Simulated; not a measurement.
# Nb3CsO10Sr2, a composed functional: a self-consistent calculation at fixed positions

Program: an electronic-structure code (development build), plane waves with its own PAW datasets. The cell is strained, with displaced atoms. It was generated, and needn't be a real material.

## Input

Lengths are in Å, energies in eV and positions fractional. Keys for the starting density, mixing and convergence are left out.

```yaml
crystal:
  lattice:
    - [3.89901801, -0.00577073, 0.01115152]
    - [-0.00577073, 3.90155398, -0.00780909]
    - [0.04398738, -0.0308031, 15.44064814]
  atoms:
    - { symbol: Nb, position: [0.00355749, 0.98823309, 0.27307875] }
    - { symbol: Nb, position: [0.99612851, 0.99773216, 0.71733422] }
    - { symbol: Cs, position: [0.51263418, 0.49167435, 0.50264776] }
    - { symbol: Nb, position: [0.00936608, 0.02529524, 3.37e-05] }
    - { symbol: O, position: [0.00492144, 0.00218653, 0.13552474] }
    - { symbol: O, position: [0.01558679, 0.00312435, 0.87521765] }
    - { symbol: O, position: [0.00495815, 0.49395754, 0.9952596] }
    - { symbol: O, position: [0.51692077, 0.98827042, 0.00102658] }
    - { symbol: Sr, position: [0.52337754, 0.52971776, 0.14231427] }
    - { symbol: Sr, position: [0.49769434, 0.49465356, 0.85070863] }
    - { symbol: O, position: [0.99729683, 0.98213813, 0.38860564] }
    - { symbol: O, position: [0.96826918, 0.99926728, 0.61336512] }
    - { symbol: O, position: [0.00064612, 0.50541796, 0.26102425] }
    - { symbol: O, position: [0.49838768, 0.98156606, 0.25635392] }
    - { symbol: O, position: [0.99624585, 0.51983418, 0.73960214] }
    - { symbol: O, position: [0.51565106, 0.97847625, 0.74095947] }
kpoints:
  mp_grid: { grid: [5, 5, 2], shift: [0.5, 0.5, 0.5] }
magnetization:
  spin_polarized: false
scf:
  occupations: { method: fermi_dirac }
  lower_state_search: "off"
hamiltonian:
  pseudopotentials: { kind: paw }
  xc: { exchange: r2scan, correlation: pbe }
basis:
  ecutwfc: 500
```

## Result

- Free energy: -32192.0670 eV per cell, -2012.0042 eV per atom (its zero depends on the PAW datasets)
- Energy extrapolated to zero smearing: -32192.0669 eV per cell
- Valence electrons: 128
- k-points at the start of the run: 25
- Spin: not polarised

Electrons near each atom are the smooth valence density's integral over a sphere (radii in Å: Nb 1.40, Cs 1.40, O 0.95, Sr 1.40). The spheres may overlap, only waves up to 11 Å⁻¹ are summed, and the values aren't ionic charges.

| Atom | Electrons |
|---|---|
| Nb 1 | 12.44 |
| Nb 2 | 12.96 |
| Cs 3 | 6.70 |
| Nb 4 | 12.27 |
| O 5 | 5.78 |
| O 6 | 5.78 |
| O 7 | 5.89 |
| O 8 | 5.86 |
| Sr 9 | 8.07 |
| Sr 10 | 8.05 |
| O 11 | 5.76 |
| O 12 | 5.99 |
| O 13 | 5.87 |
| O 14 | 5.87 |
| O 15 | 5.87 |
| O 16 | 5.87 |

Long-wave Fourier components of the smooth valence density, as its integral over the cell times exp(-iG·r), in electrons:

| h k l | d, Å | Re | Im |
|---|---|---|---|
| 0 0 1 | 15.440 | 20.9 | 0.12 |
| 0 0 2 | 7.720 | -17.6 | -1.47 |
| 0 0 3 | 5.147 | 12.5 | 1.39 |
| 0 1 0 | 3.901 | 29.2 | 2.86 |
| 1 0 0 | 3.899 | 29.2 | 2.10 |
| 0 0 4 | 3.860 | 25.2 | 2.72 |
| 0 1 -1 | 3.786 | 0.58 | -0.41 |
| 1 0 1 | 3.785 | 0.89 | -1.72 |
| 0 1 1 | 3.779 | 3.22 | -1.86 |
| 1 0 -1 | 3.775 | 2.31 | -0.87 |
| 1 0 2 | 3.488 | -4.45 | -0.24 |
| 0 1 -2 | 3.488 | -7.53 | -2.77 |
| 0 1 2 | 3.477 | -6.20 | -5.23 |
| 1 0 -2 | 3.472 | -9.06 | -0.34 |

This state isn't known to be the ground state.
